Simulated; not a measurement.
# Sb2Be2Na2Cl, PBEsol: a self-consistent calculation at fixed positions

Program: an electronic-structure code (development build), plane waves with its own PAW datasets. The cell is a crystal's, with a point defect. It was generated, and needn't be a real material.

## Input

Lengths are in Å, energies in eV and positions fractional. Keys for the starting density, mixing and convergence are left out.

```yaml
crystal:
  lattice:
    - [4.508117, 0.020463, 0.011601]
    - [-2.236336, 3.892844, -0.01118]
    - [0.026092, -0.01397, 10.186948]
  atoms:
    - { symbol: Sb, position: [0.34914, 0.683121, 0.256944] }
    - { symbol: Sb, position: [0.662938, 0.326054, 0.743158] }
    - { symbol: Be, position: [0.333367, 0.672316, 0.753059] }
    - { symbol: Be, position: [0.682289, 0.35636, 0.244642] }
    - { symbol: Na, position: [0.993372, 0.00991, 0.99444] }
    - { symbol: Na, position: [0.029226, 0.02427, 0.499591] }
    - { symbol: Cl, position: [0.69233, 0.333973, 0.081963] }
kpoints:
  mp_grid: { grid: [5, 5, 2], shift: [0.5, 0.5, 0.0] }
magnetization:
  spin_polarized: false
scf:
  occupations: { method: cold, width: 0.2173 }
  lower_state_search: "off"
hamiltonian:
  pseudopotentials: { kind: paw }
  xc: pbesol
basis:
  ecutwfc: 420
```

## Result

- Free energy: -17009.4533 eV per cell, -2429.9219 eV per atom (its zero depends on the PAW datasets)
- Energy extrapolated to zero smearing: -17009.4570 eV per cell
- Valence electrons: 59
- k-points at the start of the run: 26
- Spin: not polarised

Electrons near each atom are the smooth valence density's integral over a sphere (radii in Å: Sb 1.40, Be 1.31, Na 1.40, Cl 1.28). The spheres may overlap, only waves up to 11 Å⁻¹ are summed, and the values aren't ionic charges.

| Atom | Electrons |
|---|---|
| Sb 1 | 13.12 |
| Sb 2 | 13.12 |
| Be 3 | 1.44 |
| Be 4 | 2.68 |
| Na 5 | 8.24 |
| Na 6 | 8.14 |
| Cl 7 | 6.47 |

Long-wave Fourier components of the smooth valence density, as its integral over the cell times exp(-iG·r), in electrons:

| h k l | d, Å | Re | Im |
|---|---|---|---|
| 0 0 1 | 10.187 | 4.55 | -2.98 |
| 0 0 2 | 5.093 | -8.58 | -4.09 |
| 1 0 0 | 3.919 | 0.06 | 3.98 |
| 0 1 0 | 3.903 | 1.78 | -5.37 |
| 1 -1 0 | 3.888 | -0.29 | -3.15 |
| 1 0 1 | 3.662 | -14.5 | 6.76 |
| 1 0 -1 | 3.654 | 12.9 | 3.61 |
| 0 1 -1 | 3.648 | -16.8 | -3.61 |
| 0 1 1 | 3.641 | 13.8 | -1.76 |
| 1 -1 1 | 3.640 | 12.5 | -0.64 |
| 1 -1 -1 | 3.626 | -16.5 | -3.38 |
| 0 0 3 | 3.396 | 2.55 | -3.33 |
| 1 0 2 | 3.111 | 27.5 | 2.01 |
| 0 1 -2 | 3.102 | 25.0 | -5.52 |

This state isn't known to be the ground state.
